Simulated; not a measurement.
# Ca, a composed functional: a self-consistent calculation at fixed positions

Program: an electronic-structure code (development build), plane waves with its own PAW datasets. The system is an isolated atom, molecule or cluster in a periodic box.

## Input

Lengths are in Å, energies in eV and positions fractional. Keys for the starting density, mixing and convergence are left out.

```yaml
crystal:
  lattice:
    - [9.54032, 0.0, 0.0]
    - [0.0, 9.589314, 0.0]
    - [0.0, 0.0, 9.224119]
  atoms:
    - { symbol: Ca, position: [0.359442, 0.076554, 0.082681] }
kpoints:
  mp_grid: { grid: [1, 1, 1], shift: [0.0, 0.0, 0.0] }
magnetization:
  spin_polarized: false
scf:
  occupations: { method: fermi_dirac, width: 0.0122 }
  lower_state_search: "off"
hamiltonian:
  pseudopotentials: { kind: paw }
  xc: { exchange: { rpw86: 0.64, rpbe: 0.36 }, correlation: pbe }
basis:
  ecutwfc: 420
```

## Result

- Free energy: -1828.8572 eV per cell, -1828.8572 eV per atom (its zero depends on the PAW datasets)
- Energy extrapolated to zero smearing: -1828.8572 eV per cell
- Valence electrons: 10
- k-points at the start of the run: 1
- Spin: not polarised

Electrons near each atom are the smooth valence density's integral over a sphere (radii in Å: Ca 1.40). The spheres may overlap, only waves up to 11 Å⁻¹ are summed, and the values aren't ionic charges.

| Atom | Electrons |
|---|---|
| Ca 1 | 8.20 |

Long-wave Fourier components of the smooth valence density, as its integral over the cell times exp(-iG·r), in electrons:

| h k l | d, Å | Re | Im |
|---|---|---|---|
| 0 1 0 | 9.589 | 8.05 | -4.20 |
| 1 0 0 | 9.540 | -5.76 | -7.01 |
| 0 0 1 | 9.224 | 7.82 | -4.47 |
| 1 1 0 | 6.763 | -7.70 | -3.28 |
| 1 -1 0 | 6.763 | -1.72 | -8.19 |
| 0 1 1 | 6.648 | 4.49 | -7.00 |
| 0 1 -1 | 6.648 | 8.32 | 0.32 |
| 1 0 1 | 6.631 | -7.77 | -2.96 |
| 1 0 -1 | 6.631 | -1.39 | -8.20 |
| 1 1 1 | 5.454 | -7.71 | 0.91 |
| 1 1 -1 | 5.454 | -4.69 | -6.18 |
| 1 -1 1 | 5.454 | -5.15 | -5.80 |
| 1 -1 -1 | 5.454 | 2.39 | -7.38 |
| 0 2 0 | 4.795 | 4.20 | -6.03 |

This state isn't known to be the ground state.
